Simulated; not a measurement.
# DyBi, PBE: a self-consistent calculation at fixed positions

Program: an electronic-structure code (development build), plane waves with its own PAW datasets. The cell is a known structure type with other elements put in, then strained and with its atoms displaced. It was generated, and needn't be a real material.

## Input

Lengths are in Å, energies in eV and positions fractional. Keys for the starting density, mixing and convergence are left out.

```yaml
crystal:
  lattice:
    - [0.042165, 3.103612, 3.16169]
    - [3.187031, 0.017477, 3.186378]
    - [3.203436, 3.144705, 0.001071]
  atoms:
    - { symbol: Dy, position: [0.993969, 0.043144, 0.967989] }
    - { symbol: Bi, position: [0.536461, 0.454843, 0.527369] }
kpoints:
  mp_grid: { grid: [5, 5, 5], shift: [0.5, 0.5, 0.5] }
magnetization:
  spin_polarized: false
scf:
  occupations: { method: fermi_dirac }
  lower_state_search: "off"
hamiltonian:
  pseudopotentials: { kind: paw }
  xc: pbe
basis:
  ecutwfc: 420
```

## Result

- Free energy: -22999.6292 eV per cell, -11499.8146 eV per atom (its zero depends on the PAW datasets)
- Energy extrapolated to zero smearing: -22999.2411 eV per cell
- Valence electrons: 35
- k-points at the start of the run: 63
- Spin: not polarised

Electrons near each atom are the smooth valence density's integral over a sphere (radii in Å: Dy 1.40, Bi 1.40). The spheres may overlap, only waves up to 11 Å⁻¹ are summed, and the values aren't ionic charges.

| Atom | Electrons |
|---|---|
| Dy 1 | 17.91 |
| Bi 2 | 13.08 |

Long-wave Fourier components of the smooth valence density, as its integral over the cell times exp(-iG·r), in electrons:

| h k l | d, Å | Re | Im |
|---|---|---|---|
| 1 1 1 | 3.665 | 4.77 | 0.67 |
| 0 0 1 | 3.664 | 4.56 | 4.52 |
| 0 1 0 | 3.638 | 4.56 | -6.52 |
| 1 0 0 | 3.600 | 4.95 | 2.70 |
| 0 1 1 | 3.174 | 21.5 | 0.02 |
| 1 1 0 | 3.173 | 21.2 | -2.57 |
| 1 0 1 | 3.115 | 20.1 | -0.15 |
| 1 2 1 | 2.253 | 14.8 | -2.10 |
| 1 1 2 | 2.244 | 14.8 | 0.16 |
| 1 0 -1 | 2.235 | 15.0 | -1.91 |
| 0 1 -1 | 2.232 | 13.5 | -2.18 |
| 2 1 1 | 2.215 | 14.6 | -1.69 |
| 1 -1 0 | 2.203 | 13.7 | 0.45 |
| 1 2 2 | 1.923 | 4.29 | -0.80 |

This state isn't known to be the ground state.
